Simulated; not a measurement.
# PNiHf, r2SCAN with spin-orbit coupling: a self-consistent calculation at fixed positions

Program: an electronic-structure code (development build), plane waves with its own PAW datasets. The cell is a known structure type with other elements put in, at an estimated volume. It was generated, and needn't be a real material.

## Input

Lengths are in Å, energies in eV and positions fractional. Keys for the starting density, mixing and convergence are left out.

```yaml
crystal:
  lattice:
    - [1.845727, 3.196892, 0.0]
    - [-1.845727, 3.196892, 0.0]
    - [0.0, 0.0, 5.985616]
  atoms:
    - { symbol: P, position: [0.3333, 0.3334, 0.226] }
    - { symbol: Ni, position: [0.3333, 0.3334, 0.631], spin: 2, spin_axis: [0.0, 0.0, 1.0] }
    - { symbol: Hf, position: [0.0, 0.0, 0.0] }
kpoints:
  mp_grid: { grid: [6, 6, 3], shift: [0.0, 0.0, 0.5] }
magnetization:
  noncollinear: true
  spin_orbit: true
scf:
  occupations: { method: fermi_dirac }
hamiltonian:
  pseudopotentials: { kind: paw_fr }
  xc: r2scan
basis:
  ecutwfc: 500
```

## Result

- Free energy: -22309.6769 eV per cell, -7436.5590 eV per atom (its zero depends on the PAW datasets)
- Energy extrapolated to zero smearing: -22309.6414 eV per cell
- Valence electrons: 49
- k-points at the start of the run: 57
- Spin: spinor wavefunctions
- Total spin moment of the cell: about (0.0, 0.0, 0.7) μB

Electrons near each atom are the smooth valence density's integral over a sphere (radii in Å: P 1.39, Ni 1.38, Hf 1.40). The spheres may overlap, only waves up to 11 Å⁻¹ are summed, and the values aren't ionic charges. The spin moments are the program's own, under a smooth weight round each atom that overlaps its neighbours', so an atom can show some of a neighbour's spin and they needn't add up to the total.

| Atom | Electrons | Spin moment (x, y, z), μB |
|---|---|---|
| P 1 | 4.73 | 0.00, 0.00, 0.00 |
| Ni 2 | 17.15 | 0.00, 0.00, 0.80 |
| Hf 3 | 23.91 | 0.00, 0.00, -0.03 |

Long-wave Fourier components of the smooth valence density, as its integral over the cell times exp(-iG·r), in electrons:

| h k l | d, Å | Re | Im |
|---|---|---|---|
| 0 0 1 | 5.986 | 12.3 | 8.28 |
| 0 1 0 | 3.197 | 9.97 | -13.9 |
| 1 0 0 | 3.197 | 9.98 | -13.9 |
| 1 1 0 | 3.197 | 9.98 | 13.9 |
| 0 0 2 | 2.993 | 14.4 | -14.2 |
| 0 1 1 | 2.820 | 28.0 | 3.34 |
| 0 1 -1 | 2.820 | 13.9 | 11.5 |
| 1 0 1 | 2.820 | 28.0 | 3.34 |
| 1 0 -1 | 2.820 | 13.9 | 11.5 |
| 1 1 1 | 2.820 | 13.9 | -11.5 |
| 1 1 -1 | 2.820 | 28.0 | -3.34 |
| 0 1 2 | 2.185 | 4.24 | 6.87 |
| 0 1 -2 | 2.185 | 24.1 | -4.57 |
| 1 0 2 | 2.185 | 4.24 | 6.86 |

A later search on this cell and these settings reached a state 1.3 meV per atom lower, so the state above isn't the ground state.
